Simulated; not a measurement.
# Ti8O24Ca8, PBE +U: a self-consistent calculation at fixed positions

Program: an electronic-structure code (development build), plane waves with its own PAW datasets. The cell is a crystal's, with a point defect. It was generated, and needn't be a real material. It carries a charge of -1 e.

## Input

Lengths are in Å, energies in eV and positions fractional. Keys for the starting density, mixing and convergence are left out.

```yaml
crystal:
  lattice:
    - [7.74303652, 0.0, 0.0]
    - [0.0, 7.74303652, 0.0]
    - [0.0, 0.0, 7.74303652]
  atoms:
    - { symbol: Ti, position: [0.0, 0.0, 0.0], spin: 1.0 }
    - { symbol: Ti, position: [0.0, 0.0, 0.5] }
    - { symbol: Ti, position: [0.0, 0.5, 0.0] }
    - { symbol: Ti, position: [0.0, 0.5, 0.5] }
    - { symbol: Ti, position: [0.5, 0.0, 0.0] }
    - { symbol: Ti, position: [0.5, 0.0, 0.5] }
    - { symbol: Ti, position: [0.5, 0.5, 0.0] }
    - { symbol: Ti, position: [0.5, 0.5, 0.5] }
    - { symbol: O, position: [0.264353312, 0.0, 0.0] }
    - { symbol: O, position: [0.25, 0.0, 0.5] }
    - { symbol: O, position: [0.25, 0.5, 0.0] }
    - { symbol: O, position: [0.25, 0.5, 0.5] }
    - { symbol: O, position: [0.735646688, 0.0, 0.0] }
    - { symbol: O, position: [0.75, 0.0, 0.5] }
    - { symbol: O, position: [0.75, 0.5, 0.0] }
    - { symbol: O, position: [0.75, 0.5, 0.5] }
    - { symbol: O, position: [0.0, 0.264353312, 0.0] }
    - { symbol: O, position: [0.0, 0.25, 0.5] }
    - { symbol: O, position: [0.0, 0.735646688, 0.0] }
    - { symbol: O, position: [0.0, 0.75, 0.5] }
    - { symbol: O, position: [0.5, 0.25, 0.0] }
    - { symbol: O, position: [0.5, 0.25, 0.5] }
    - { symbol: O, position: [0.5, 0.75, 0.0] }
    - { symbol: O, position: [0.5, 0.75, 0.5] }
    - { symbol: O, position: [0.0, 0.0, 0.264353312] }
    - { symbol: O, position: [0.0, 0.0, 0.735646688] }
    - { symbol: O, position: [0.0, 0.5, 0.25] }
    - { symbol: O, position: [0.0, 0.5, 0.75] }
    - { symbol: O, position: [0.5, 0.0, 0.25] }
    - { symbol: O, position: [0.5, 0.0, 0.75] }
    - { symbol: O, position: [0.5, 0.5, 0.25] }
    - { symbol: O, position: [0.5, 0.5, 0.75] }
    - { symbol: Ca, position: [0.25, 0.25, 0.25] }
    - { symbol: Ca, position: [0.25, 0.25, 0.75] }
    - { symbol: Ca, position: [0.25, 0.75, 0.25] }
    - { symbol: Ca, position: [0.25, 0.75, 0.75] }
    - { symbol: Ca, position: [0.75, 0.25, 0.25] }
    - { symbol: Ca, position: [0.75, 0.25, 0.75] }
    - { symbol: Ca, position: [0.75, 0.75, 0.25] }
    - { symbol: Ca, position: [0.75, 0.75, 0.75] }
kpoints:
  mp_grid: { grid: [3, 3, 3], shift: [0.5, 0.5, 0.5] }
magnetization:
  spin_polarized: true
scf:
  occupations: { method: fermi_dirac, width: 0.0442 }
hamiltonian:
  pseudopotentials: { kind: paw }
  xc: pbe
  hubbard:
    projectors: all-electron-ortho-atomic
    sites: [{ species: Ti, l: d, u_eff: 3.85 }]
basis:
  ecutwfc: 420
total_charge: -1
```

## Result

- Free energy: -48174.9633 eV per cell, -1204.3741 eV per atom (its zero depends on the PAW datasets)
- Energy extrapolated to zero smearing: -48174.9633 eV per cell
- Valence electrons: 321
- k-points at the start of the run: 14 (the crystal's symmetry wasn't imposed)
- Spin: collinear

Electrons near each atom are the smooth valence density's integral over a sphere (radii in Å: Ti 1.40, O 0.95, Ca 1.40). The spheres may overlap, only waves up to 11 Å⁻¹ are summed, and the values aren't ionic charges. The spin moments are the program's own, from other spheres that don't overlap.

| Atom | Electrons | Spin moment, μB |
|---|---|---|
| Ti 1 | 11.46 | 0.67 |
| Ti 2 | 12.62 | 0.01 |
| Ti 3 | 12.62 | 0.02 |
| Ti 4 | 12.16 | 0.01 |
| Ti 5 | 12.62 | 0.01 |
| Ti 6 | 12.16 | 0.00 |
| Ti 7 | 12.16 | 0.01 |
| Ti 8 | 12.16 | 0.00 |
| O 9 | 5.79 | -0.01 |
| O 10 | 5.77 | 0.00 |
| O 11 | 5.77 | 0.00 |
| O 12 | 5.77 | 0.00 |
| O 13 | 5.79 | -0.01 |
| O 14 | 5.77 | 0.00 |
| O 15 | 5.77 | 0.00 |
| O 16 | 5.77 | 0.00 |
| O 17 | 5.79 | 0.00 |
| O 18 | 5.77 | 0.00 |
| O 19 | 5.79 | 0.00 |
| O 20 | 5.77 | 0.00 |
| O 21 | 5.77 | 0.00 |
| O 22 | 5.77 | 0.00 |
| O 23 | 5.77 | 0.00 |
| O 24 | 5.77 | 0.00 |
| O 25 | 5.79 | -0.01 |
| O 26 | 5.79 | -0.01 |
| O 27 | 5.77 | 0.00 |
| O 28 | 5.77 | 0.00 |
| O 29 | 5.77 | 0.00 |
| O 30 | 5.77 | 0.00 |
| O 31 | 5.77 | 0.00 |
| O 32 | 5.77 | 0.00 |
| Ca 33 | 8.37 | 0.00 |
| Ca 34 | 8.37 | 0.00 |
| Ca 35 | 8.37 | 0.00 |
| Ca 36 | 8.37 | 0.00 |
| Ca 37 | 8.37 | 0.00 |
| Ca 38 | 8.37 | 0.00 |
| Ca 39 | 8.37 | 0.00 |
| Ca 40 | 8.37 | 0.00 |

Long-wave Fourier components of the smooth valence density, as the integral over the cell of the density times exp(-iG·r), in electrons:

| h k l | d, Å | Re | Im |
|---|---|---|---|
| 0 0 1 | 7.743 | -0.94 | 0.00 |
| 0 1 0 | 7.743 | -0.97 | 0.00 |
| 1 0 0 | 7.743 | -0.94 | 0.00 |
| 0 1 1 | 5.475 | -2.00 | 0.00 |
| 0 1 -1 | 5.475 | -2.00 | 0.00 |
| 1 0 1 | 5.475 | -2.00 | 0.00 |
| 1 0 -1 | 5.475 | -1.97 | 0.00 |
| 1 1 0 | 5.475 | -2.00 | 0.00 |
| 1 -1 0 | 5.475 | -2.00 | 0.00 |
| 1 1 1 | 4.470 | -2.89 | 0.00 |
| 1 1 -1 | 4.470 | -2.86 | 0.00 |
| 1 -1 1 | 4.470 | -2.89 | 0.00 |
| 1 -1 -1 | 4.470 | -2.86 | 0.00 |
| 0 0 2 | 3.872 | 55.3 | 0.00 |

This state isn't known to be the ground state.
